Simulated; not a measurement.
# Sb4S4I4, PBE: a self-consistent calculation at fixed positions

Program: an electronic-structure code (development build), plane waves with its own PAW datasets. The cell is a known structure type with other elements put in, at an estimated volume. It was generated, and needn't be a real material.

## Input

Lengths are in Å, energies in eV and positions fractional. Keys for the starting density, mixing and convergence are left out.

```yaml
crystal:
  lattice:
    - [8.589313, 0.0, 0.0]
    - [0.0, 4.075431, 0.0]
    - [0.0, 0.0, 10.281896]
  atoms:
    - { symbol: Sb, position: [0.1183, 0.25, 0.1285] }
    - { symbol: Sb, position: [0.3817, 0.75, 0.6285] }
    - { symbol: Sb, position: [0.6183, 0.25, 0.3715] }
    - { symbol: Sb, position: [0.8817, 0.75, 0.8715] }
    - { symbol: S, position: [0.8346, 0.25, 0.0482] }
    - { symbol: S, position: [0.6654, 0.75, 0.5482] }
    - { symbol: S, position: [0.3346, 0.25, 0.4518] }
    - { symbol: S, position: [0.1654, 0.75, 0.9518] }
    - { symbol: I, position: [0.5156, 0.25, 0.8265] }
    - { symbol: I, position: [0.9844, 0.75, 0.3265] }
    - { symbol: I, position: [0.0156, 0.25, 0.6735] }
    - { symbol: I, position: [0.4844, 0.75, 0.1735] }
kpoints:
  mp_grid: { grid: [2, 5, 2], shift: [0.0, 0.5, 0.5] }
magnetization:
  spin_polarized: false
scf:
  occupations: { method: fermi_dirac }
  lower_state_search: "off"
hamiltonian:
  pseudopotentials: { kind: paw }
  xc: pbe
basis:
  ecutwfc: 420
```

## Result

- Free energy: -59601.3782 eV per cell, -4966.7815 eV per atom (its zero depends on the PAW datasets)
- Energy extrapolated to zero smearing: -59601.3781 eV per cell
- Valence electrons: 152
- k-points at the start of the run: 6
- Spin: not polarised

Electrons near each atom are the smooth valence density's integral over a sphere (radii in Å: Sb 1.40, S 1.32, I 1.40). The spheres may overlap, only waves up to 11 Å⁻¹ are summed, and the values aren't ionic charges.

| Atom | Electrons |
|---|---|
| Sb 1 | 12.84 |
| Sb 2 | 12.84 |
| Sb 3 | 12.84 |
| Sb 4 | 12.84 |
| S 5 | 5.21 |
| S 6 | 5.21 |
| S 7 | 5.21 |
| S 8 | 5.21 |
| I 9 | 15.07 |
| I 10 | 15.07 |
| I 11 | 15.07 |
| I 12 | 15.07 |

Long-wave Fourier components of the smooth valence density, as its integral over the cell times exp(-iG·r), in electrons:

| h k l | d, Å | Re | Im |
|---|---|---|---|
| 1 0 1 | 6.592 | 8.61 | 0.00 |
| 1 0 -1 | 6.592 | 8.61 | 0.00 |
| 0 0 2 | 5.141 | -19.2 | 0.00 |
| 1 0 2 | 4.411 | -26.3 | 0.00 |
| 1 0 -2 | 4.411 | 26.3 | 0.00 |
| 2 0 0 | 4.295 | 46.4 | 0.00 |
| 2 0 1 | 3.963 | -18.1 | 0.00 |
| 2 0 -1 | 3.963 | 18.1 | 0.00 |
| 0 1 1 | 3.789 | 8.55 | 0.00 |
| 0 1 -1 | 3.789 | -8.55 | 0.00 |
| 1 1 1 | 3.466 | -5.63 | 0.00 |
| 1 1 -1 | 3.466 | -5.63 | 0.00 |
| 1 -1 1 | 3.466 | 5.63 | 0.00 |
| 1 -1 -1 | 3.466 | 5.63 | 0.00 |

This state isn't known to be the ground state.
